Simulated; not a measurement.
# CoBCu2Se4, PBE: a self-consistent calculation at fixed positions

Program: an electronic-structure code (development build), plane waves with its own PAW datasets. The cell is a known structure type with other elements put in, then strained and with its atoms displaced. It was generated, and needn't be a real material.

## Input

Lengths are in Å, energies in eV and positions fractional. Keys for the starting density, mixing and convergence are left out.

```yaml
crystal:
  lattice:
    - [-0.024048, 5.494928, -0.047038]
    - [5.525332, -0.024048, -0.003477]
    - [2.754048, 2.781527, -5.474122]
  atoms:
    - { symbol: Co, position: [0.007176, 0.005116, 0.995541] }
    - { symbol: B, position: [0.513173, 0.499217, 0.000249] }
    - { symbol: Cu, position: [0.744748, 0.241904, 0.504114] }
    - { symbol: Cu, position: [0.260813, 0.752092, 0.492459] }
    - { symbol: Se, position: [0.394849, 0.40325, 0.743183] }
    - { symbol: Se, position: [0.606343, 0.153404, 0.246281] }
    - { symbol: Se, position: [0.86393, 0.851628, 0.752682] }
    - { symbol: Se, position: [0.144989, 0.615717, 0.245658] }
kpoints:
  mp_grid: { grid: [4, 4, 4], shift: [0.0, 0.0, 0.5] }
magnetization:
  spin_polarized: false
scf:
  occupations: { method: fermi_dirac }
  lower_state_search: "off"
hamiltonian:
  pseudopotentials: { kind: paw }
  xc: pbe
basis:
  ecutwfc: 420
```

## Result

- Free energy: -40408.4793 eV per cell, -5051.0599 eV per atom (its zero depends on the PAW datasets)
- Energy extrapolated to zero smearing: -40408.3503 eV per cell
- Valence electrons: 122
- k-points at the start of the run: 32
- Spin: not polarised

Electrons near each atom are the smooth valence density's integral over a sphere (radii in Å: Co 1.39, B 1.15, Cu 1.40, Se 1.40). The spheres may overlap, only waves up to 11 Å⁻¹ are summed, and the values aren't ionic charges.

| Atom | Electrons |
|---|---|
| Co 1 | 16.32 |
| B 2 | 2.45 |
| Cu 3 | 18.64 |
| Cu 4 | 18.73 |
| Se 5 | 15.07 |
| Se 6 | 15.11 |
| Se 7 | 15.07 |
| Se 8 | 15.04 |

Long-wave Fourier components of the smooth valence density, as its integral over the cell times exp(-iG·r), in electrons:

| h k l | d, Å | Re | Im |
|---|---|---|---|
| 0 0 1 | 5.448 | -16.7 | 0.05 |
| 1 0 1 | 4.940 | 9.66 | 0.88 |
| 0 1 1 | 4.931 | 8.23 | -0.20 |
| 0 1 0 | 4.925 | 8.45 | 0.55 |
| 1 0 0 | 4.873 | 6.96 | -0.88 |
| 1 -1 0 | 3.913 | -15.7 | -0.84 |
| 1 1 1 | 3.879 | -15.7 | -1.46 |
| 1 -1 1 | 3.195 | 42.4 | 43.6 |
| 1 1 2 | 3.179 | 43.4 | -44.2 |
| 1 -1 -1 | 3.162 | 44.0 | -46.2 |
| 1 1 0 | 3.141 | 46.1 | 42.8 |
| 1 0 2 | 3.054 | 14.4 | 1.57 |
| 0 1 2 | 3.037 | 13.7 | 0.56 |
| 0 1 -1 | 3.033 | 14.0 | 0.14 |

This state isn't known to be the ground state.
